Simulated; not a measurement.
# Pb4Br2O10, r2SCAN: a self-consistent calculation at fixed positions

Program: an electronic-structure code (development build), plane waves with its own PAW datasets. The cell is a known structure type with other elements put in, at an estimated volume. It was generated, and needn't be a real material.

## Input

Lengths are in Å, energies in eV and positions fractional. Keys for the starting density, mixing and convergence are left out.

```yaml
crystal:
  lattice:
    - [0.0, 6.082187, 0.0]
    - [7.498361, -3.041094, 0.0]
    - [3.255066, 0.0, -6.920822]
  atoms:
    - { symbol: Pb, position: [0.02039, 0.04078, 0.73307] }
    - { symbol: Pb, position: [0.97961, 0.95922, 0.26693] }
    - { symbol: Pb, position: [0.35691, 0.71382, 0.11279] }
    - { symbol: Pb, position: [0.64309, 0.28618, 0.88721] }
    - { symbol: Br, position: [0.32999, 0.65998, 0.6595] }
    - { symbol: Br, position: [0.67001, 0.34002, 0.3405] }
    - { symbol: O, position: [0.4074, 0.8148, 0.4072] }
    - { symbol: O, position: [0.5926, 0.1852, 0.5928] }
    - { symbol: O, position: [0.2043, 0.4086, 0.7042] }
    - { symbol: O, position: [0.7957, 0.5914, 0.2958] }
    - { symbol: O, position: [0.5842, 0.7034, 0.7728] }
    - { symbol: O, position: [0.8808, 0.2966, 0.2272] }
    - { symbol: O, position: [0.4158, 0.2966, 0.2272] }
    - { symbol: O, position: [0.1192, 0.7034, 0.7728] }
    - { symbol: O, position: [0.2474, 0.0, 0.0] }
    - { symbol: O, position: [0.7526, 0.0, 0.0] }
kpoints:
  mp_grid: { grid: [3, 3, 3], shift: [0.0, 0.5, 0.5] }
magnetization:
  spin_polarized: false
scf:
  occupations: { method: fermi_dirac, width: 0.0585 }
  lower_state_search: "off"
hamiltonian:
  pseudopotentials: { kind: paw }
  xc: r2scan
basis:
  ecutwfc: 500
```

## Result

- Free energy: -58933.2387 eV per cell, -3683.3274 eV per atom (its zero depends on the PAW datasets)
- Energy extrapolated to zero smearing: -58933.1869 eV per cell
- Valence electrons: 130
- k-points at the start of the run: 10
- Spin: not polarised

Electrons near each atom are the smooth valence density's integral over a sphere (radii in Å: Pb 1.40, Br 1.40, O 0.95). The spheres may overlap, only waves up to 11 Å⁻¹ are summed, and the values aren't ionic charges.

| Atom | Electrons |
|---|---|
| Pb 1 | 11.72 |
| Pb 2 | 11.72 |
| Pb 3 | 11.71 |
| Pb 4 | 11.71 |
| Br 5 | 7.76 |
| Br 6 | 7.76 |
| O 7 | 5.60 |
| O 8 | 5.60 |
| O 9 | 5.62 |
| O 10 | 5.62 |
| O 11 | 5.61 |
| O 12 | 5.61 |
| O 13 | 5.61 |
| O 14 | 5.61 |
| O 15 | 5.56 |
| O 16 | 5.56 |

Long-wave Fourier components of the smooth valence density, as its integral over the cell times exp(-iG·r), in electrons:

| h k l | d, Å | Re | Im |
|---|---|---|---|
| 0 0 1 | 6.921 | 11.7 | 0.00 |
| 0 1 0 | 6.785 | 11.7 | 0.00 |
| 0 1 1 | 6.393 | 9.38 | 0.00 |
| 1 0 0 | 5.550 | -3.96 | 0.00 |
| 1 -1 0 | 5.550 | -3.96 | 0.00 |
| 1 0 1 | 4.752 | 4.01 | 0.00 |
| 1 -1 -1 | 4.752 | 4.01 | 0.00 |
| 0 1 -1 | 4.058 | 3.07 | 0.00 |
| 1 0 -1 | 4.003 | -9.04 | 0.00 |
| 1 -1 1 | 4.003 | -9.04 | 0.00 |
| 0 1 2 | 3.808 | 13.4 | 0.00 |
| 1 1 1 | 3.791 | -1.55 | 0.00 |
| 1 -2 -1 | 3.791 | -1.55 | 0.00 |
| 0 2 1 | 3.740 | 15.0 | 0.00 |

This state isn't known to be the ground state.
